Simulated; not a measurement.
# COH4, r2SCAN50: a self-consistent calculation at fixed positions

Program: an electronic-structure code (development build), plane waves with its own PAW datasets. The system is an isolated atom, molecule or cluster in a periodic box.

## Input

Lengths are in Å, energies in eV and positions fractional. Keys for the starting density, mixing and convergence are left out.

```yaml
crystal:
  lattice:
    - [13.609205, 0.0, 0.0]
    - [0.0, 13.202134, 0.0]
    - [0.0, 0.0, 12.728665]
  atoms:
    - { symbol: C, position: [0.511734297, 0.479496819, 0.485591199] }
    - { symbol: O, position: [0.449016253, 0.571678686, 0.463409934] }
    - { symbol: H, position: [0.588233674, 0.493714806, 0.456500502] }
    - { symbol: H, position: [0.473182129, 0.424462637, 0.440251404] }
    - { symbol: H, position: [0.517351206, 0.469716743, 0.559748596] }
    - { symbol: H, position: [0.411766326, 0.575537363, 0.522292803] }
kpoints:
  mp_grid: { grid: [1, 1, 1], shift: [0, 0, 0] }
magnetization:
  spin_polarized: false
scf:
  occupations: { method: gaussian, width: 0.0415 }
hamiltonian:
  pseudopotentials: { kind: paw }
  xc: r2scan50
basis:
  ecutwfc: 500
```

## Result

- Free energy: -882.2776 eV per cell, -147.0463 eV per atom (its zero depends on the PAW datasets)
- Valence electrons: 14
- k-points at the start of the run: 1
- Spin: not polarised

Electrons near each atom are the smooth valence density's integral over a sphere (radii in Å: C 1.06, O 0.95, H 0.66). The spheres may overlap, only waves up to 11 Å⁻¹ are summed, and the values aren't ionic charges.

| Atom | Electrons |
|---|---|
| C 1 | 4.71 |
| O 2 | 5.99 |
| H 3 | 0.85 |
| H 4 | 0.92 |
| H 5 | 1.08 |
| H 6 | 1.24 |

Long-wave Fourier components of the smooth valence density, as its integral over the cell times exp(-iG·r), in electrons:

| h k l | d, Å | Re | Im |
|---|---|---|---|
| 1 0 0 | 13.609 | -13.1 | -1.65 |
| 0 1 0 | 13.202 | -12.8 | 1.96 |
| 0 0 1 | 12.729 | -13.3 | -1.97 |
| 1 1 0 | 9.476 | 13.0 | -0.38 |
| 1 -1 0 | 9.476 | 11.0 | 3.13 |
| 1 0 1 | 9.296 | 12.1 | 3.40 |
| 1 0 -1 | 9.296 | 12.8 | -0.25 |
| 0 1 1 | 9.163 | 12.6 | -0.13 |
| 0 1 -1 | 9.163 | 11.7 | -3.65 |
| 1 1 1 | 7.601 | -12.5 | -1.41 |
| 1 1 -1 | 7.601 | -12.3 | 2.17 |
| 1 -1 1 | 7.601 | -9.72 | -4.48 |
| 1 -1 -1 | 7.601 | -11.2 | -1.55 |
| 2 0 0 | 6.805 | 10.7 | 2.97 |

This state isn't known to be the ground state.
